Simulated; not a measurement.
# Mg2In2, a composed functional: a self-consistent calculation at fixed positions

Program: an electronic-structure code (development build), plane waves with its own PAW datasets. The cell is disordered. It was generated, and needn't be a real material.

## Input

Lengths are in Å, energies in eV and positions fractional. Keys for the starting density, mixing and convergence are left out.

```yaml
crystal:
  lattice:
    - [4.986976, 1.417018, -0.076007]
    - [-0.093466, 4.580575, -0.327268]
    - [0.264837, -1.278249, 4.590464]
  atoms:
    - { symbol: Mg, position: [0.717246, 0.297993, 0.219089] }
    - { symbol: Mg, position: [0.426432, 0.133301, 0.639754] }
    - { symbol: In, position: [0.995487, 0.799363, 0.511787] }
    - { symbol: In, position: [0.335937, 0.791871, 0.024522] }
kpoints:
  mp_grid: { grid: [4, 4, 4], shift: [0.5, 0.0, 0.5] }
magnetization:
  spin_polarized: false
scf:
  occupations: { method: fermi_dirac, width: 0.0574 }
  lower_state_search: "off"
hamiltonian:
  pseudopotentials: { kind: paw }
  xc: { exchange: r2scan, correlation: pbe }
basis:
  ecutwfc: 500
```

## Result

- Free energy: -15075.3420 eV per cell, -3768.8355 eV per atom (its zero depends on the PAW datasets)
- Energy extrapolated to zero smearing: -15075.3309 eV per cell
- Valence electrons: 46
- k-points at the start of the run: 32
- Spin: not polarised

Electrons near each atom are the smooth valence density's integral over a sphere (radii in Å: Mg 1.40, In 1.40). The spheres may overlap, only waves up to 11 Å⁻¹ are summed, and the values aren't ionic charges.

| Atom | Electrons |
|---|---|
| Mg 1 | 8.78 |
| Mg 2 | 8.93 |
| In 3 | 11.46 |
| In 4 | 11.49 |

Long-wave Fourier components of the smooth valence density, as the integral over the cell of the density times exp(-iG·r), in electrons:

| h k l | d, Å | Re | Im |
|---|---|---|---|
| 1 0 0 | 5.007 | -4.31 | -4.10 |
| 0 0 1 | 4.487 | -3.74 | -2.51 |
| 0 1 0 | 4.179 | 8.41 | 4.73 |
| 0 1 -1 | 3.760 | -2.09 | -3.78 |
| 1 1 0 | 3.713 | 9.09 | 4.23 |
| 1 0 1 | 3.440 | -0.21 | -6.27 |
| 1 1 -1 | 3.314 | 13.4 | -2.43 |
| 1 0 -1 | 3.251 | -16.7 | -1.33 |
| 1 -1 0 | 2.865 | -12.5 | -14.9 |
| 1 -1 1 | 2.771 | -6.28 | 17.6 |
| 0 1 1 | 2.643 | -5.50 | 7.13 |
| 1 1 1 | 2.554 | 4.16 | -23.8 |
| 2 0 0 | 2.503 | 1.28 | 8.53 |
| 2 1 0 | 2.443 | 1.17 | 11.3 |

This state isn't known to be the ground state.
